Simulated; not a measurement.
# F12Ta2Cd2, r2SCAN: a self-consistent calculation at fixed positions

Program: an electronic-structure code (development build), plane waves with its own PAW datasets. The cell is a known structure type with other elements put in, at an estimated volume. It was generated, and needn't be a real material.

## Input

Lengths are in Å, energies in eV and positions fractional. Keys for the starting density, mixing and convergence are left out.

```yaml
crystal:
  lattice:
    - [5.131739, 0.0, 0.0]
    - [0.0, 5.131739, 0.0]
    - [0.0, 0.0, 9.868239]
  atoms:
    - { symbol: F, position: [0.733, 0.733, 0.0] }
    - { symbol: F, position: [0.267, 0.733, 0.5] }
    - { symbol: F, position: [0.267, 0.267, 0.0] }
    - { symbol: F, position: [0.733, 0.267, 0.5] }
    - { symbol: F, position: [0.812, 0.188, 0.135] }
    - { symbol: F, position: [0.812, 0.812, 0.635] }
    - { symbol: F, position: [0.188, 0.812, 0.135] }
    - { symbol: F, position: [0.188, 0.188, 0.635] }
    - { symbol: F, position: [0.812, 0.812, 0.365] }
    - { symbol: F, position: [0.812, 0.188, 0.865] }
    - { symbol: F, position: [0.188, 0.188, 0.365] }
    - { symbol: F, position: [0.188, 0.812, 0.865] }
    - { symbol: Ta, position: [0.0, 0.0, 0.0] }
    - { symbol: Ta, position: [0.0, 0.0, 0.5] }
    - { symbol: Cd, position: [0.5, 0.5, 0.25] }
    - { symbol: Cd, position: [0.5, 0.5, 0.75] }
kpoints:
  mp_grid: { grid: [4, 4, 2], shift: [0.5, 0.5, 0.5] }
magnetization:
  spin_polarized: false
scf:
  occupations: { method: fermi_dirac, width: 0.1225 }
  lower_state_search: "off"
hamiltonian:
  pseudopotentials: { kind: paw }
  xc: r2scan
basis:
  ecutwfc: 500
```

## Result

- Free energy: -46154.5092 eV per cell, -2884.6568 eV per atom (its zero depends on the PAW datasets)
- Energy extrapolated to zero smearing: -46154.3734 eV per cell
- Valence electrons: 150
- k-points at the start of the run: 3
- Spin: not polarised

Electrons near each atom are the smooth valence density's integral over a sphere (radii in Å: F 0.96, Ta 1.40, Cd 1.40). The spheres may overlap, only waves up to 11 Å⁻¹ are summed, and the values aren't ionic charges.

| Atom | Electrons |
|---|---|
| F 1 | 6.74 |
| F 2 | 6.74 |
| F 3 | 6.74 |
| F 4 | 6.74 |
| F 5 | 6.77 |
| F 6 | 6.77 |
| F 7 | 6.77 |
| F 8 | 6.77 |
| F 9 | 6.77 |
| F 10 | 6.77 |
| F 11 | 6.77 |
| F 12 | 6.77 |
| Ta 13 | 12.02 |
| Ta 14 | 12.02 |
| Cd 15 | 18.41 |
| Cd 16 | 18.41 |

Long-wave Fourier components of the smooth valence density, as its integral over the cell times exp(-iG·r), in electrons:

| h k l | d, Å | Re | Im |
|---|---|---|---|
| 0 1 0 | 5.132 | 1.94 | 0.00 |
| 1 0 0 | 5.132 | 1.94 | 0.00 |
| 0 0 2 | 4.934 | 4.38 | 0.00 |
| 1 1 0 | 3.629 | 52.1 | 0.00 |
| 1 -1 0 | 3.629 | 52.1 | 0.00 |
| 0 1 2 | 3.557 | 39.7 | 0.00 |
| 0 1 -2 | 3.557 | 39.7 | 0.00 |
| 1 0 2 | 3.557 | 39.7 | 0.00 |
| 1 0 -2 | 3.557 | 39.7 | 0.00 |
| 1 1 1 | 3.406 | 3.32 | 0.00 |
| 1 1 -1 | 3.406 | 3.32 | 0.00 |
| 1 -1 1 | 3.406 | -3.32 | 0.00 |
| 1 -1 -1 | 3.406 | -3.32 | 0.00 |
| 1 1 2 | 2.923 | -14.8 | 0.00 |

This state isn't known to be the ground state.
